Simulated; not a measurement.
# SbFe2Na3O6F, PBE +U: a self-consistent calculation at fixed positions

Program: an electronic-structure code (development build), plane waves with its own PAW datasets. The cell is a crystal's, with a point defect. It was generated, and needn't be a real material.

## Input

Lengths are in Å, energies in eV and positions fractional. Keys for the starting density, mixing and convergence are left out.

```yaml
crystal:
  lattice:
    - [2.791769, 4.855355, -0.012274]
    - [2.658757, -4.778493, 0.172521]
    - [1.660762, 0.133404, -5.619068]
  atoms:
    - { symbol: Sb, position: [0.026007, 0.99536, 0.99233] }
    - { symbol: Fe, position: [0.664319, 0.343162, 0.989551], spin: 4.0 }
    - { symbol: Fe, position: [0.332595, 0.653799, 0.993763], spin: 4.0 }
    - { symbol: Na, position: [0.465101, 0.483209, 0.509184] }
    - { symbol: Na, position: [0.811577, 0.152941, 0.490465] }
    - { symbol: Na, position: [0.17227, 0.838525, 0.522983] }
    - { symbol: O, position: [0.613932, 0.930705, 0.216333] }
    - { symbol: O, position: [0.074019, 0.370428, 0.794561] }
    - { symbol: O, position: [0.401411, 0.098365, 0.787387] }
    - { symbol: O, position: [0.954612, 0.636286, 0.19951] }
    - { symbol: O, position: [0.78198, 0.759269, 0.788688] }
    - { symbol: O, position: [0.238459, 0.247968, 0.188455] }
    - { symbol: F, position: [0.044592, 0.697322, 0.951767] }
kpoints:
  mp_grid: { grid: [4, 4, 3], shift: [0.5, 0.5, 0.0] }
magnetization:
  spin_polarized: true
scf:
  occupations: { method: fermi_dirac }
hamiltonian:
  pseudopotentials: { kind: paw }
  xc: pbe
  hubbard:
    sites: [{ species: Fe, l: d, u_eff: 2.57 }]
    projectors: all-electron-ortho-atomic
basis:
  ecutwfc: 420
```

## Result

- Free energy: -24104.4324 eV per cell, -1854.1871 eV per atom (its zero depends on the PAW datasets)
- Energy extrapolated to zero smearing: -24104.4232 eV per cell
- Valence electrons: 117
- k-points at the start of the run: 24
- Spin: collinear
- Total spin moment of the cell: about 7.0 μB

Electrons near each atom are the smooth valence density's integral over a sphere (radii in Å: Sb 1.40, Fe 1.40, Na 1.40, O 0.95, F 0.96). The spheres may overlap, only waves up to 11 Å⁻¹ are summed, and the values aren't ionic charges. The spin moments are the program's own, from other spheres that don't overlap.

| Atom | Electrons | Spin moment, μB |
|---|---|---|
| Sb 1 | 14.54 | 0.00 |
| Fe 2 | 15.47 | 3.27 |
| Fe 3 | 15.75 | 3.11 |
| Na 4 | 8.40 | 0.00 |
| Na 5 | 8.41 | 0.00 |
| Na 6 | 8.45 | 0.00 |
| O 7 | 5.59 | 0.07 |
| O 8 | 5.68 | 0.09 |
| O 9 | 5.75 | 0.07 |
| O 10 | 5.90 | -0.32 |
| O 11 | 5.72 | 0.08 |
| O 12 | 5.73 | 0.07 |
| F 13 | 7.34 | -0.18 |

Long-wave Fourier components of the smooth valence density, as its integral over the cell times exp(-iG·r), in electrons:

| h k l | d, Å | Re | Im |
|---|---|---|---|
| 0 0 1 | 5.662 | 32.2 | 5.57 |
| 1 -1 0 | 4.813 | -1.36 | -6.83 |
| 1 0 0 | 4.656 | 5.46 | -5.62 |
| 0 1 0 | 4.592 | -2.40 | 4.63 |
| 1 0 1 | 4.123 | 7.25 | -1.54 |
| 0 1 1 | 3.984 | -6.45 | 3.90 |
| 1 -1 1 | 3.740 | 1.78 | -7.20 |
| 1 -1 -1 | 3.598 | -6.74 | -7.53 |
| 0 1 -1 | 3.258 | -6.28 | 6.29 |
| 1 0 -1 | 3.231 | 2.61 | -4.23 |
| 0 0 2 | 2.831 | 31.3 | 3.28 |
| 2 -1 0 | 2.761 | 6.07 | -8.99 |
| 1 0 2 | 2.733 | -4.20 | -1.75 |
| 1 -2 0 | 2.721 | 3.62 | 2.36 |

This state isn't known to be the ground state.
